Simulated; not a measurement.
# SnHfPd, r2SCAN with spin-orbit coupling: a self-consistent calculation at fixed positions

Program: an electronic-structure code (development build), plane waves with its own PAW datasets. The cell is strained, with displaced atoms. It was generated, and needn't be a real material.

## Input

Lengths are in Å, energies in eV and positions fractional. Keys for the starting density, mixing and convergence are left out.

```yaml
crystal:
  lattice:
    - [0.049047, 3.118836, 3.12728]
    - [3.065461, 0.014082, 3.162245]
    - [3.104149, 3.192489, -0.024606]
  atoms:
    - { symbol: Sn, position: [0.514873, 0.510719, 0.501258] }
    - { symbol: Hf, position: [0.98781, 0.998554, 0.960785] }
    - { symbol: Pd, position: [0.253545, 0.28193, 0.27049] }
kpoints:
  mp_grid: { grid: [5, 5, 5], shift: [0.0, 0.0, 0.0] }
magnetization:
  noncollinear: true
  spin_orbit: true
scf:
  occupations: { method: fermi_dirac, width: 0.0446 }
hamiltonian:
  pseudopotentials: { kind: paw_fr }
  xc: r2scan
basis:
  ecutwfc: 500
```

## Result

- Free energy: -28716.0624 eV per cell, -9572.0208 eV per atom (its zero depends on the PAW datasets)
- Energy extrapolated to zero smearing: -28716.0616 eV per cell
- Valence electrons: 58
- k-points at the start of the run: 63
- Spin: spinor wavefunctions, with every site's spin moment under 0.01 μB

Electrons near each atom are the smooth valence density's integral over a sphere (radii in Å: Sn 1.40, Hf 1.40, Pd 1.40). The spheres may overlap, only waves up to 11 Å⁻¹ are summed, and the values aren't ionic charges.

| Atom | Electrons |
|---|---|
| Sn 1 | 12.56 |
| Hf 2 | 24.02 |
| Pd 3 | 17.80 |

Long-wave Fourier components of the smooth valence density, as the integral over the cell of the density times exp(-iG·r), in electrons:

| h k l | d, Å | Re | Im |
|---|---|---|---|
| 0 0 1 | 3.656 | 7.55 | -8.41 |
| 1 1 1 | 3.619 | 13.6 | 20.4 |
| 0 1 0 | 3.595 | 7.20 | -12.1 |
| 1 0 0 | 3.543 | 9.47 | -10.8 |
| 1 1 0 | 3.157 | 14.5 | 2.87 |
| 1 0 1 | 3.147 | 13.5 | 6.66 |
| 0 1 1 | 3.059 | 14.1 | 7.66 |
| 0 1 -1 | 2.250 | 28.0 | -4.21 |
| 1 1 2 | 2.225 | 24.8 | 2.49 |
| 2 1 1 | 2.208 | 26.0 | 0.79 |
| 1 2 1 | 2.201 | 25.6 | -1.25 |
| 1 0 -1 | 2.193 | 27.3 | -1.87 |
| 1 -1 0 | 2.163 | 27.0 | 2.20 |
| 1 0 2 | 1.918 | 6.80 | 13.3 |

This state isn't known to be the ground state.
